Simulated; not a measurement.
# Mn4P4K4, PBE: a self-consistent calculation at fixed positions

Program: an electronic-structure code (development build), plane waves with its own PAW datasets. The cell is a known structure type with other elements put in, then strained and with its atoms displaced. It was generated, and needn't be a real material.

## Input

Lengths are in Å, energies in eV and positions fractional. Keys for the starting density, mixing and convergence are left out.

```yaml
crystal:
  lattice:
    - [8.071755, -0.047997, 0.007903]
    - [-0.023998, 4.073336, 0.019601]
    - [4.043246, 0.012552, 7.581447]
  atoms:
    - { symbol: Mn, position: [0.003987, 0.012075, 0.001493], spin: 4.5 }
    - { symbol: Mn, position: [0.501621, 0.003898, 0.00268], spin: 4.5 }
    - { symbol: Mn, position: [0.246585, 0.497663, 0.006704], spin: -4.5 }
    - { symbol: Mn, position: [0.757287, 0.4938, 0.991112], spin: -4.5 }
    - { symbol: P, position: [0.415342, 0.491466, 0.173375] }
    - { symbol: P, position: [0.912085, 0.493214, 0.173926] }
    - { symbol: P, position: [0.322278, 0.001392, 0.824823] }
    - { symbol: P, position: [0.827886, 0.997952, 0.822769] }
    - { symbol: K, position: [0.168113, 0.513518, 0.637739] }
    - { symbol: K, position: [0.676713, 0.484314, 0.636531] }
    - { symbol: K, position: [0.057996, 0.988114, 0.367138] }
    - { symbol: K, position: [0.565469, 0.014054, 0.357726] }
kpoints:
  mp_grid: { grid: [3, 5, 3], shift: [0.0, 0.5, 0.5] }
magnetization:
  spin_polarized: true
scf:
  occupations: { method: fermi_dirac }
hamiltonian:
  pseudopotentials: { kind: paw }
  xc: pbe
basis:
  ecutwfc: 420
```

## Result

- Free energy: -24774.2311 eV per cell, -2064.5193 eV per atom (its zero depends on the PAW datasets)
- Energy extrapolated to zero smearing: -24774.2061 eV per cell
- Valence electrons: 116
- k-points at the start of the run: 23
- Spin: collinear
- Total spin moment of the cell: about 0.0 μB

Electrons near each atom are the smooth valence density's integral over a sphere (radii in Å: Mn 1.40, P 1.39, K 1.40). The spheres may overlap, only waves up to 11 Å⁻¹ are summed, and the values aren't ionic charges. The spin moments are the program's own, from other spheres that don't overlap.

| Atom | Electrons | Spin moment, μB |
|---|---|---|
| Mn 1 | 14.54 | 3.09 |
| Mn 2 | 14.48 | 3.19 |
| Mn 3 | 14.48 | -3.19 |
| Mn 4 | 14.49 | -3.22 |
| P 5 | 4.73 | 0.00 |
| P 6 | 4.75 | 0.00 |
| P 7 | 4.71 | 0.00 |
| P 8 | 4.75 | 0.00 |
| K 9 | 7.91 | 0.00 |
| K 10 | 7.91 | 0.00 |
| K 11 | 7.91 | 0.00 |
| K 12 | 7.91 | 0.00 |

Long-wave Fourier components of the smooth valence density, as its integral over the cell times exp(-iG·r), in electrons:

| h k l | d, Å | Re | Im |
|---|---|---|---|
| 0 0 1 | 7.577 | 43.4 | -0.13 |
| 1 0 1 | 7.130 | -0.69 | 0.24 |
| 1 0 0 | 7.118 | 1.53 | 0.32 |
| 1 0 2 | 4.286 | -1.02 | -0.34 |
| 1 0 -1 | 4.278 | 1.22 | -1.09 |
| 0 1 0 | 4.073 | -0.01 | -2.34 |
| 2 0 1 | 4.036 | 0.01 | -1.47 |
| 0 0 2 | 3.789 | 36.1 | -0.43 |
| 0 1 1 | 3.602 | -0.30 | -10.7 |
| 0 1 -1 | 3.573 | 0.20 | 7.13 |
| 2 0 2 | 3.565 | -0.98 | 6.76 |
| 2 0 0 | 3.559 | 1.20 | -9.32 |
| 1 -1 0 | 3.558 | -2.35 | -0.93 |
| 1 -1 1 | 3.546 | 0.87 | 0.92 |

This state isn't known to be the ground state.
